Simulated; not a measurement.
# Ga4Cu2Si, a composed functional: a self-consistent calculation at fixed positions

Program: an electronic-structure code (development build), plane waves with its own PAW datasets. The cell is a crystal's, with a point defect. It was generated, and needn't be a real material.

## Input

Lengths are in Å, energies in eV and positions fractional. Keys for the starting density, mixing and convergence are left out.

```yaml
crystal:
  lattice:
    - [6.121262, -0.084247, -0.073374]
    - [-0.042123, 3.098321, 0.034438]
    - [-0.075695, 0.071054, 6.184937]
  atoms:
    - { symbol: Ga, position: [0.246103, 0.510019, 0.286949] }
    - { symbol: Ga, position: [0.736116, 0.533765, 0.31061] }
    - { symbol: Ga, position: [0.254832, 0.492824, 0.728489] }
    - { symbol: Ga, position: [0.750904, 0.545281, 0.720166] }
    - { symbol: Cu, position: [0.003771, 0.042599, 0.989399] }
    - { symbol: Cu, position: [0.465199, 0.008517, 0.010413] }
    - { symbol: Si, position: [0.452595, 0.965748, 0.499906] }
kpoints:
  mp_grid: { grid: [2, 4, 2], shift: [0, 0, 0] }
magnetization:
  spin_polarized: false
scf:
  occupations: { method: fermi_dirac }
hamiltonian:
  pseudopotentials: { kind: paw }
  xc:
    exchange: pbe
    correlation: pbe
    exx: { coeff: 0.411, omega: 0.147 }
basis:
  ecutwfc: 420
```

## Result

The hybrid ran on the mesh above. Its free energy and density were then corrected to a 3×6×3 mesh, by adding the change that a PBE run showed between the two meshes.

- Free energy: -29017.0809 eV per cell, -4145.2973 eV per atom (its zero depends on the PAW datasets)
- Valence electrons: 94
- k-points at the start of the run: 12
- Spin: not polarised

Electrons near each atom are the smooth valence density's integral over a sphere (radii in Å: Ga 1.40, Cu 1.40, Si 1.40). The spheres may overlap, only waves up to 11 Å⁻¹ are summed, and the values aren't ionic charges.

| Atom | Electrons |
|---|---|
| Ga 1 | 12.16 |
| Ga 2 | 11.94 |
| Ga 3 | 12.16 |
| Ga 4 | 11.94 |
| Cu 5 | 18.32 |
| Cu 6 | 18.43 |
| Si 7 | 3.70 |

Long-wave Fourier components of the smooth valence density, as its integral over the cell times exp(-iG·r), in electrons:

| h k l | d, Å | Re | Im |
|---|---|---|---|
| 0 0 1 | 6.183 | 21.6 | 0.86 |
| 1 0 0 | 6.118 | -3.46 | -5.18 |
| 1 0 -1 | 4.401 | 3.43 | -7.94 |
| 1 0 1 | 4.298 | 2.09 | -2.87 |
| 0 1 0 | 3.097 | -5.98 | 0.23 |
| 0 0 2 | 3.091 | -1.73 | 4.72 |
| 2 0 0 | 3.059 | -7.46 | 4.88 |
| 0 1 1 | 2.794 | 35.2 | -6.39 |
| 1 -1 0 | 2.794 | 4.19 | 0.22 |
| 1 0 -2 | 2.786 | 1.68 | -5.14 |
| 2 0 -1 | 2.768 | 36.1 | 6.00 |
| 0 1 -1 | 2.745 | 34.1 | -5.40 |
| 1 1 0 | 2.734 | -4.33 | -6.37 |
| 1 0 2 | 2.733 | -1.39 | 1.51 |

This state isn't known to be the ground state.
